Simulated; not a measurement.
# Ca4Si4Mg4, r2SCAN: a self-consistent calculation at fixed positions

Program: an electronic-structure code (development build), plane waves with its own PAW datasets. The cell is a slab in vacuum. It was generated, and needn't be a real material.

## Input

Lengths are in Å, energies in eV and positions fractional. Keys for the starting density, mixing and convergence are left out.

```yaml
crystal:
  lattice:
    - [8.34384, 0.0, 0.0]
    - [-0.023752, 7.491307, 0.0]
    - [0.0, 0.0, 19.45655481]
  atoms:
    - { symbol: Ca, position: [0.681358, 0.013496, 0.55484676] }
    - { symbol: Ca, position: [0.173168, 0.458416, 0.44842416] }
    - { symbol: Ca, position: [0.830636, 0.516976, 0.55335124] }
    - { symbol: Ca, position: [0.331582, 0.993471, 0.43973676] }
    - { symbol: Si, position: [0.376471, 0.2834, 0.55474325] }
    - { symbol: Si, position: [0.900199, 0.245456, 0.43687077] }
    - { symbol: Si, position: [0.105405, 0.768307, 0.56312924] }
    - { symbol: Si, position: [0.625446, 0.736968, 0.44298946] }
    - { symbol: Mg, position: [0.059524, 0.178721, 0.5506459] }
    - { symbol: Mg, position: [0.565186, 0.366711, 0.43804581] }
    - { symbol: Mg, position: [0.429245, 0.65701, 0.55599034] }
    - { symbol: Mg, position: [0.939988, 0.84746, 0.44158835] }
kpoints:
  mp_grid: { grid: [2, 3, 1], shift: [0.5, 0.0, 0.0] }
magnetization:
  spin_polarized: false
scf:
  occupations: { method: methfessel_paxton, width: 0.2756 }
  lower_state_search: "off"
hamiltonian:
  pseudopotentials: { kind: paw }
  xc: r2scan
efield:
  axis: 3
  dipole_correction: true
  amplitude: -0.012
basis:
  ecutwfc: 500
```

## Result

- Free energy: -17545.0175 eV per cell, -1462.0848 eV per atom (its zero depends on the PAW datasets)
- Energy extrapolated to zero smearing: -17545.0249 eV per cell
- Valence electrons: 96
- k-points at the start of the run: 3
- Spin: not polarised

Electrons near each atom are the smooth valence density's integral over a sphere (radii in Å: Ca 1.40, Si 1.40, Mg 1.40). The spheres may overlap, only waves up to 11 Å⁻¹ are summed, and the values aren't ionic charges.

| Atom | Electrons |
|---|---|
| Ca 1 | 8.34 |
| Ca 2 | 8.46 |
| Ca 3 | 8.40 |
| Ca 4 | 8.33 |
| Si 5 | 3.06 |
| Si 6 | 3.08 |
| Si 7 | 2.98 |
| Si 8 | 3.08 |
| Mg 9 | 8.91 |
| Mg 10 | 8.81 |
| Mg 11 | 8.83 |
| Mg 12 | 8.82 |

Long-wave Fourier components of the smooth valence density, as its integral over the cell times exp(-iG·r), in electrons:

| h k l | d, Å | Re | Im |
|---|---|---|---|
| 0 0 1 | 19.457 | -88.5 | -1.05 |
| 0 0 2 | 9.728 | 68.1 | 1.64 |
| 1 0 0 | 8.344 | 1.45 | -0.14 |
| 1 0 1 | 7.668 | -3.27 | 0.59 |
| 1 0 -1 | 7.668 | 0.32 | -0.23 |
| 0 1 0 | 7.491 | -2.20 | -1.61 |
| 0 1 1 | 6.991 | 1.23 | 1.06 |
| 0 1 -1 | 6.991 | 3.03 | 2.07 |
| 0 0 3 | 6.486 | -40.6 | -1.49 |
| 1 0 2 | 6.333 | 5.18 | -0.96 |
| 1 0 -2 | 6.333 | -2.02 | 0.41 |
| 0 1 2 | 5.935 | -0.51 | -0.57 |
| 0 1 -2 | 5.935 | -3.35 | -2.28 |
| 1 -1 0 | 5.583 | 6.23 | 2.36 |

This state isn't known to be the ground state.
